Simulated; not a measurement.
# CH4, r2SCAN: a self-consistent calculation at fixed positions

Program: an electronic-structure code (development build), plane waves with its own PAW datasets. The system is an isolated atom, molecule or cluster in a periodic box.

## Input

Lengths are in Å, energies in eV and positions fractional. Keys for the starting density, mixing and convergence are left out.

```yaml
crystal:
  lattice:
    - [9.238592, 0.0, 0.0]
    - [0.0, 9.389216, 0.0]
    - [0.0, 0.0, 9.382166]
  atoms:
    - { symbol: C, position: [0.487949997, 0.497895134, 0.478695269] }
    - { symbol: H, position: [0.586381131, 0.525117798, 0.40728935] }
    - { symbol: H, position: [0.514418961, 0.483067833, 0.59271065] }
    - { symbol: H, position: [0.425082631, 0.406983531, 0.448921405] }
    - { symbol: H, position: [0.413618869, 0.593016469, 0.476237662] }
kpoints:
  mp_grid: { grid: [1, 1, 1], shift: [0.0, 0.0, 0.0] }
magnetization:
  spin_polarized: false
scf:
  occupations: { method: fermi_dirac }
  lower_state_search: "off"
hamiltonian:
  pseudopotentials: { kind: paw }
  xc: r2scan
basis:
  ecutwfc: 500
```

## Result

- Free energy: -316.5204 eV per cell, -63.3041 eV per atom (its zero depends on the PAW datasets)
- Energy extrapolated to zero smearing: -316.5204 eV per cell
- Valence electrons: 8
- k-points at the start of the run: 1
- Spin: not polarised

Electrons near each atom are the smooth valence density's integral over a sphere (radii in Å: C 1.06, H 0.66). The spheres may overlap, only waves up to 11 Å⁻¹ are summed, and the values aren't ionic charges.

| Atom | Electrons |
|---|---|
| C 1 | 4.50 |
| H 2 | 0.79 |
| H 3 | 0.86 |
| H 4 | 0.90 |
| H 5 | 0.83 |

Long-wave Fourier components of the smooth valence density, as its integral over the cell times exp(-iG·r), in electrons:

| h k l | d, Å | Re | Im |
|---|---|---|---|
| 0 1 0 | 9.389 | -7.28 | 0.00 |
| 0 0 1 | 9.382 | -7.21 | -0.95 |
| 1 0 0 | 9.239 | -7.22 | -0.62 |
| 0 1 1 | 6.637 | 6.60 | 0.83 |
| 0 1 -1 | 6.637 | 6.54 | -0.84 |
| 1 1 0 | 6.585 | 6.57 | 0.51 |
| 1 -1 0 | 6.585 | 6.62 | 0.44 |
| 1 0 1 | 6.583 | 6.49 | 1.44 |
| 1 0 -1 | 6.583 | 6.55 | -0.15 |
| 1 1 1 | 5.390 | -5.96 | -1.16 |
| 1 1 -1 | 5.390 | -5.93 | 0.11 |
| 1 -1 1 | 5.390 | -5.92 | -1.24 |
| 1 -1 -1 | 5.390 | -6.00 | 0.28 |
| 0 2 0 | 4.695 | 5.53 | 0.01 |

This state isn't known to be the ground state.
